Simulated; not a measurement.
# Sc4Na4Li4, revPBE: a self-consistent calculation at fixed positions

Program: an electronic-structure code (development build), plane waves with its own PAW datasets. The cell is a known structure type with other elements put in, at an estimated volume. It was generated, and needn't be a real material.

## Input

Lengths are in Å, energies in eV and positions fractional. Keys for the starting density, mixing and convergence are left out.

```yaml
crystal:
  lattice:
    - [7.089181, 0.0, 0.0]
    - [0.0, 4.23519, 0.0]
    - [0.0, 0.0, 7.699181]
  atoms:
    - { symbol: Sc, position: [0.2486, 0.25, 0.8934] }
    - { symbol: Sc, position: [0.2514, 0.75, 0.3934] }
    - { symbol: Sc, position: [0.7486, 0.25, 0.6066] }
    - { symbol: Sc, position: [0.7514, 0.75, 0.1066] }
    - { symbol: Na, position: [0.0134, 0.25, 0.1947] }
    - { symbol: Na, position: [0.4866, 0.75, 0.6947] }
    - { symbol: Na, position: [0.5134, 0.25, 0.3053] }
    - { symbol: Na, position: [0.9866, 0.75, 0.8053] }
    - { symbol: Li, position: [0.1567, 0.25, 0.5751] }
    - { symbol: Li, position: [0.3433, 0.75, 0.0751] }
    - { symbol: Li, position: [0.6567, 0.25, 0.9249] }
    - { symbol: Li, position: [0.8433, 0.75, 0.4249] }
kpoints:
  mp_grid: { grid: [3, 4, 3], shift: [0.5, 0.0, 0.5] }
magnetization:
  spin_polarized: false
scf:
  occupations: { method: fermi_dirac }
  lower_state_search: "off"
hamiltonian:
  pseudopotentials: { kind: paw }
  xc: revpbe
basis:
  ecutwfc: 420
```

## Result

- Free energy: -15320.2577 eV per cell, -1276.6881 eV per atom (its zero depends on the PAW datasets)
- Energy extrapolated to zero smearing: -15320.0089 eV per cell
- Valence electrons: 92
- k-points at the start of the run: 12
- Spin: not polarised

Electrons near each atom are the smooth valence density's integral over a sphere (radii in Å: Sc 1.40, Na 1.40, Li 1.40). The spheres may overlap, only waves up to 11 Å⁻¹ are summed, and the values aren't ionic charges.

| Atom | Electrons |
|---|---|
| Sc 1 | 9.47 |
| Sc 2 | 9.47 |
| Sc 3 | 9.47 |
| Sc 4 | 9.47 |
| Na 5 | 8.53 |
| Na 6 | 8.53 |
| Na 7 | 8.53 |
| Na 8 | 8.53 |
| Li 9 | 2.93 |
| Li 10 | 2.93 |
| Li 11 | 2.93 |
| Li 12 | 2.93 |

Long-wave Fourier components of the smooth valence density, as its integral over the cell times exp(-iG·r), in electrons:

| h k l | d, Å | Re | Im |
|---|---|---|---|
| 1 0 1 | 5.215 | 6.11 | 0.00 |
| 1 0 -1 | 5.215 | 6.11 | 0.00 |
| 0 0 2 | 3.850 | -10.5 | 0.00 |
| 0 1 1 | 3.711 | -5.10 | 0.00 |
| 0 1 -1 | 3.711 | 5.10 | 0.00 |
| 2 0 0 | 3.545 | -3.64 | 0.00 |
| 1 0 2 | 3.383 | 19.8 | 0.00 |
| 1 0 -2 | 3.383 | -19.8 | 0.00 |
| 1 1 1 | 3.288 | -16.0 | 0.00 |
| 1 1 -1 | 3.288 | -16.0 | 0.00 |
| 1 -1 1 | 3.288 | 16.0 | 0.00 |
| 1 -1 -1 | 3.288 | 16.0 | 0.00 |
| 2 0 1 | 3.220 | -0.86 | 0.00 |
| 2 0 -1 | 3.220 | 0.86 | 0.00 |

This state isn't known to be the ground state.
